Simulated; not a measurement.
# NaScTe2, r2SCAN: a self-consistent calculation at fixed positions

Program: an electronic-structure code (development build), plane waves with its own PAW datasets. The cell is a known structure type with other elements put in, at an estimated volume, with no exact symmetry. It was generated, and needn't be a real material.

## Input

Lengths are in Å, energies in eV and positions fractional. Keys for the starting density, mixing and convergence are left out.

```yaml
crystal:
  lattice:
    - [4.19163438, -0.00850306, -0.03217784]
    - [-2.1031811, 3.63868329, -0.02468116]
    - [-2.15552507, 1.13196573, 7.52948882]
  atoms:
    - { symbol: Na, position: [0.981514, 0.950563, 0.044627] }
    - { symbol: Sc, position: [0.558245, 0.526083, 0.484468] }
    - { symbol: Te, position: [0.219059, 0.748636, 0.738504] }
    - { symbol: Te, position: [0.760965, 0.246339, 0.252526] }
kpoints:
  mp_grid: { grid: [5, 5, 3], shift: [0.5, 0.5, 0.0] }
magnetization:
  spin_polarized: false
scf:
  occupations: { method: fermi_dirac, width: 0.0196 }
  lower_state_search: "off"
hamiltonian:
  pseudopotentials: { kind: paw }
  xc: r2scan
basis:
  ecutwfc: 500
```

## Result

- Free energy: -17623.9896 eV per cell, -4405.9974 eV per atom (its zero depends on the PAW datasets)
- Energy extrapolated to zero smearing: -17623.9896 eV per cell
- Valence electrons: 52
- k-points at the start of the run: 38
- Spin: not polarised

Electrons near each atom are the smooth valence density's integral over a sphere (radii in Å: Na 1.40, Sc 1.40, Te 1.40). The spheres may overlap, only waves up to 11 Å⁻¹ are summed, and the values aren't ionic charges.

| Atom | Electrons |
|---|---|
| Na 1 | 8.32 |
| Sc 2 | 9.30 |
| Te 3 | 14.18 |
| Te 4 | 14.30 |

Long-wave Fourier components of the smooth valence density, as its integral over the cell times exp(-iG·r), in electrons:

| h k l | d, Å | Re | Im |
|---|---|---|---|
| 0 0 1 | 7.525 | -2.94 | -3.25 |
| 0 0 2 | 3.763 | -9.10 | -3.71 |
| 0 1 0 | 3.600 | -0.13 | 3.32 |
| 1 -1 -1 | 3.592 | -1.81 | 2.66 |
| 1 0 0 | 3.564 | 3.27 | 3.58 |
| 1 0 -1 | 3.475 | -8.50 | -1.16 |
| 1 -1 0 | 3.460 | -7.30 | -3.77 |
| 0 1 1 | 3.437 | -7.17 | -1.20 |
| 0 1 -1 | 3.087 | 31.0 | 1.85 |
| 1 -1 -2 | 3.060 | 31.2 | -0.24 |
| 1 0 1 | 3.016 | 31.1 | -1.05 |
| 1 0 -2 | 2.861 | -0.75 | 7.31 |
| 1 -1 1 | 2.830 | 3.15 | -2.05 |
| 0 1 2 | 2.800 | 1.86 | -1.64 |

This state isn't known to be the ground state.
